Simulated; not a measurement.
# Eu2, r2SCAN: a self-consistent calculation at fixed positions

Program: an electronic-structure code (development build), plane waves with its own PAW datasets. The cell is a known structure type with other elements put in, at an estimated volume. It was generated, and needn't be a real material.

## Input

Lengths are in Å, energies in eV and positions fractional. Keys for the starting density, mixing and convergence are left out.

```yaml
crystal:
  lattice:
    - [0.0, 0.0, 3.489012]
    - [3.197775, -3.197775, 1.744506]
    - [3.197775, 3.197775, -1.744506]
  atoms:
    - { symbol: Eu, position: [0.0, 0.0, 0.0] }
    - { symbol: Eu, position: [0.75, 0.5, 0.5] }
kpoints:
  mp_grid: { grid: [6, 4, 4], shift: [0.5, 0.0, 0.0] }
magnetization:
  spin_polarized: false
scf:
  occupations: { method: fermi_dirac, width: 0.0157 }
hamiltonian:
  pseudopotentials: { kind: paw }
  xc: r2scan
basis:
  ecutwfc: 500
```

## Result

- Free energy: -17544.6206 eV per cell, -8772.3103 eV per atom (its zero depends on the PAW datasets)
- Energy extrapolated to zero smearing: -17544.6159 eV per cell
- Valence electrons: 34
- k-points at the start of the run: 48 (the crystal's symmetry wasn't imposed)
- Spin: not polarised

Electrons near each atom are the smooth valence density's integral over a sphere (radii in Å: Eu 1.40). The spheres may overlap, only waves up to 11 Å⁻¹ are summed, and the values aren't ionic charges.

| Atom | Electrons |
|---|---|
| Eu 1 | 14.77 |
| Eu 2 | 14.77 |

Long-wave Fourier components of the smooth valence density, as its integral over the cell times exp(-iG·r), in electrons:

| h k l | d, Å | Re | Im |
|---|---|---|---|
| 0 1 1 | 3.198 | 20.1 | 0.00 |
| 0 1 -1 | 3.198 | 20.0 | 0.00 |
| 1 0 0 | 3.063 | 9.70 | 9.70 |
| 1 0 -1 | 3.063 | 9.71 | -9.71 |
| 1 1 0 | 3.063 | 9.71 | -9.71 |
| 1 1 -1 | 3.063 | 9.71 | 9.71 |
| 0 0 2 | 2.261 | 14.3 | -0.01 |
| 0 2 0 | 2.261 | 14.3 | -0.01 |
| 1 0 1 | 2.212 | 6.99 | -6.99 |
| 1 0 -2 | 2.212 | 6.98 | 6.97 |
| 1 1 1 | 2.212 | 6.98 | 6.97 |
| 1 1 -2 | 2.212 | 6.99 | -6.96 |
| 1 2 0 | 2.212 | 6.97 | 6.99 |
| 1 2 -1 | 2.212 | 6.96 | -6.99 |

A later search on this cell and these settings reached a state 6.2 meV per atom lower, so the state above isn't the ground state.
